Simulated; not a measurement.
# V2Pb2O6, r2SCAN: a self-consistent calculation at fixed positions

Program: an electronic-structure code (development build), plane waves with its own PAW datasets. The cell matches entry 4000425 of the Crystallography Open Database, at 0.993 times its volume per atom.

## Input

Lengths are in Å, energies in eV and positions fractional. Keys for the starting density, mixing and convergence are left out.

```yaml
crystal:
  lattice:
    - [3.79165727, 3.79165727, 0.0]
    - [3.79165727, -3.79165727, 0.0]
    - [0.0, 0.0, 4.65998525]
  atoms:
    - { symbol: V, position: [0.0, 0.0, 0.0], spin: 2.0 }
    - { symbol: V, position: [0.5, 0.5, 0.0], spin: -2.0 }
    - { symbol: Pb, position: [0.0, 0.5, 0.5708], spin: 0.0 }
    - { symbol: Pb, position: [0.5, 0.0, 0.5708], spin: 0.0 }
    - { symbol: O, position: [0.25, 0.25, 0.8806], spin: 0.0 }
    - { symbol: O, position: [0.75, 0.75, 0.8806], spin: 0.0 }
    - { symbol: O, position: [0.25, 0.75, 0.8806], spin: 0.0 }
    - { symbol: O, position: [0.75, 0.25, 0.8806], spin: 0.0 }
    - { symbol: O, position: [0.0, 0.0, 0.358], spin: 0.0 }
    - { symbol: O, position: [0.5, 0.5, 0.358], spin: 0.0 }
kpoints:
  mp_grid: { grid: [4, 4, 4], shift: [0.0, 0.0, 0.0] }
magnetization:
  spin_polarized: true
scf:
  occupations: { method: fermi_dirac, width: 0.0808 }
hamiltonian:
  pseudopotentials: { kind: paw }
  xc: r2scan
basis:
  ecutwfc: 500
```

## Result

- Free energy: -33092.9832 eV per cell, -3309.2983 eV per atom (its zero depends on the PAW datasets)
- Energy extrapolated to zero smearing: -33092.9827 eV per cell
- Valence electrons: 90
- k-points at the start of the run: 18
- Spin: collinear
- Total spin moment of the cell: about 0.0 μB

Electrons near each atom are the smooth valence density's integral over a sphere (radii in Å: V 1.40, Pb 1.40, O 0.95). The spheres may overlap, only waves up to 11 Å⁻¹ are summed, and the values aren't ionic charges. The spin moments are the program's own, from other spheres that don't overlap.

| Atom | Electrons | Spin moment, μB |
|---|---|---|
| V 1 | 13.43 | 0.70 |
| V 2 | 13.43 | -0.70 |
| Pb 3 | 11.92 | 0.00 |
| Pb 4 | 11.92 | 0.00 |
| O 5 | 5.75 | 0.00 |
| O 6 | 5.75 | 0.00 |
| O 7 | 5.75 | 0.00 |
| O 8 | 5.75 | 0.00 |
| O 9 | 5.72 | -0.08 |
| O 10 | 5.72 | 0.08 |

Long-wave Fourier components of the smooth valence density, as its integral over the cell times exp(-iG·r), in electrons:

| h k l | d, Å | Re | Im |
|---|---|---|---|
| 0 0 1 | 4.660 | 11.1 | 15.1 |
| 1 1 0 | 3.792 | 10.5 | 0.00 |
| 1 -1 0 | 3.792 | 10.5 | 0.00 |
| 1 1 1 | 2.941 | 23.9 | -13.2 |
| 1 1 -1 | 2.941 | 23.9 | 13.2 |
| 1 -1 1 | 2.941 | 23.9 | -13.2 |
| 1 -1 -1 | 2.941 | 23.9 | 13.2 |
| 0 2 0 | 2.681 | 19.8 | 0.00 |
| 2 0 0 | 2.681 | 19.8 | 0.00 |
| 0 0 2 | 2.330 | 20.0 | 13.4 |
| 0 2 1 | 2.324 | -11.9 | -11.1 |
| 0 2 -1 | 2.324 | -11.9 | 11.1 |
| 2 0 1 | 2.324 | -11.9 | -11.1 |
| 2 0 -1 | 2.324 | -11.9 | 11.1 |

This state isn't known to be the ground state.
